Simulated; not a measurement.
# Ge4S4, a composed functional: a self-consistent calculation at fixed positions

Program: an electronic-structure code (development build), plane waves with its own PAW datasets. The cell matches entry 2107064 of the Crystallography Open Database, at 0.986 times its volume per atom.

## Input

Lengths are in Å, energies in eV and positions fractional. Keys for the starting density, mixing and convergence are left out.

```yaml
crystal:
  lattice:
    - [10.42206759, 0.0, 0.0]
    - [0.0, 3.62433124, 0.0]
    - [0.0, 0.0, 4.27732803]
  atoms:
    - { symbol: Ge, position: [0.622, 0.25, 0.373] }
    - { symbol: Ge, position: [0.878, 0.75, 0.873] }
    - { symbol: Ge, position: [0.122, 0.25, 0.127] }
    - { symbol: Ge, position: [0.378, 0.75, 0.627] }
    - { symbol: S, position: [0.8491, 0.25, 0.5011] }
    - { symbol: S, position: [0.6509, 0.75, 0.0011] }
    - { symbol: S, position: [0.3491, 0.25, 0.9989] }
    - { symbol: S, position: [0.1509, 0.75, 0.4989] }
kpoints:
  mp_grid: { grid: [2, 5, 4], shift: [0.5, 0.5, 0.5] }
magnetization:
  spin_polarized: false
scf:
  occupations: { method: fermi_dirac }
  lower_state_search: "off"
hamiltonian:
  pseudopotentials: { kind: paw }
  xc:
    exchange: { pbe: { weight: 1.0, kappa: 0.842, mu: 0.1462 } }
    correlation: lyp
basis:
  ecutwfc: 420
```

## Result

- Free energy: -20593.2257 eV per cell, -2574.1532 eV per atom (its zero depends on the PAW datasets)
- Energy extrapolated to zero smearing: -20593.2256 eV per cell
- Valence electrons: 80
- k-points at the start of the run: 6
- Spin: not polarised

Electrons near each atom are the smooth valence density's integral over a sphere (radii in Å: Ge 1.40, S 1.32). The spheres may overlap, only waves up to 11 Å⁻¹ are summed, and the values aren't ionic charges.

| Atom | Electrons |
|---|---|
| Ge 1 | 12.77 |
| Ge 2 | 12.77 |
| Ge 3 | 12.77 |
| Ge 4 | 12.77 |
| S 5 | 5.38 |
| S 6 | 5.38 |
| S 7 | 5.38 |
| S 8 | 5.38 |

Long-wave Fourier components of the smooth valence density, as its integral over the cell times exp(-iG·r), in electrons:

| h k l | d, Å | Re | Im |
|---|---|---|---|
| 2 0 0 | 5.211 | -3.88 | 0.00 |
| 1 0 1 | 3.957 | 13.4 | 0.00 |
| 1 0 -1 | 3.957 | 13.4 | 0.00 |
| 2 0 1 | 3.306 | -28.9 | 0.00 |
| 2 0 -1 | 3.306 | 28.9 | 0.00 |
| 2 1 0 | 2.975 | -28.4 | 0.00 |
| 2 -1 0 | 2.975 | 28.4 | 0.00 |
| 0 1 1 | 2.765 | -26.1 | 0.00 |
| 0 1 -1 | 2.765 | 26.1 | 0.00 |
| 3 0 1 | 2.697 | -8.41 | 0.00 |
| 3 0 -1 | 2.697 | -8.41 | 0.00 |
| 1 1 1 | 2.673 | -24.4 | 0.00 |
| 1 1 -1 | 2.673 | -24.4 | 0.00 |
| 1 -1 1 | 2.673 | 24.4 | 0.00 |

This state isn't known to be the ground state.
